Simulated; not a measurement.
# Zn2Br2O2, r2SCAN: a self-consistent calculation at fixed positions

Program: an electronic-structure code (development build), plane waves with its own PAW datasets. The cell is a known structure type with other elements put in, then strained and with its atoms displaced. It was generated, and needn't be a real material.

## Input

Lengths are in Å, energies in eV and positions fractional. Keys for the starting density, mixing and convergence are left out.

```yaml
crystal:
  lattice:
    - [3.719336, 0.051512, 0.132341]
    - [0.051512, 3.814808, -0.013883]
    - [0.254047, -0.02665, 7.250521]
  atoms:
    - { symbol: Zn, position: [0.043248, 0.520695, 0.191763] }
    - { symbol: Zn, position: [0.531295, 0.978547, 0.797969] }
    - { symbol: Br, position: [0.001377, 0.519887, 0.632873] }
    - { symbol: Br, position: [0.462584, 0.018238, 0.367685] }
    - { symbol: O, position: [0.02272, 0.014722, 0.981659] }
    - { symbol: O, position: [0.513725, 0.471642, 0.995589] }
kpoints:
  mp_grid: { grid: [5, 5, 3], shift: [0.5, 0.0, 0.5] }
magnetization:
  spin_polarized: false
scf:
  occupations: { method: fermi_dirac }
  lower_state_search: "off"
hamiltonian:
  pseudopotentials: { kind: paw }
  xc: r2scan
basis:
  ecutwfc: 500
```

## Result

- Free energy: -13369.9853 eV per cell, -2228.3309 eV per atom (its zero depends on the PAW datasets)
- Energy extrapolated to zero smearing: -13369.8877 eV per cell
- Valence electrons: 50
- k-points at the start of the run: 38
- Spin: not polarised

Electrons near each atom are the smooth valence density's integral over a sphere (radii in Å: Zn 1.40, Br 1.40, O 0.95). The spheres may overlap, only waves up to 11 Å⁻¹ are summed, and the values aren't ionic charges.

| Atom | Electrons |
|---|---|
| Zn 1 | 10.72 |
| Zn 2 | 10.80 |
| Br 3 | 6.06 |
| Br 4 | 6.05 |
| O 5 | 5.36 |
| O 6 | 5.37 |

Long-wave Fourier components of the smooth valence density, as its integral over the cell times exp(-iG·r), in electrons:

| h k l | d, Å | Re | Im |
|---|---|---|---|
| 0 0 1 | 7.237 | 10.6 | 1.08 |
| 0 1 0 | 3.814 | 0.08 | 1.17 |
| 1 0 0 | 3.711 | -0.10 | -1.89 |
| 0 0 2 | 3.618 | -5.33 | 0.47 |
| 1 0 1 | 3.401 | -4.08 | -10.7 |
| 0 1 -1 | 3.386 | 0.11 | -12.3 |
| 0 1 1 | 3.362 | -1.14 | 11.3 |
| 1 0 -1 | 3.212 | 4.63 | 10.6 |
| 1 1 0 | 2.697 | -11.6 | 3.04 |
| 1 0 2 | 2.688 | -1.06 | -13.0 |
| 0 1 -2 | 2.636 | -1.40 | -17.2 |
| 1 -1 0 | 2.624 | -11.2 | 1.44 |
| 0 1 2 | 2.613 | 0.07 | 11.7 |
| 1 1 1 | 2.566 | 7.60 | 0.48 |

This state isn't known to be the ground state.
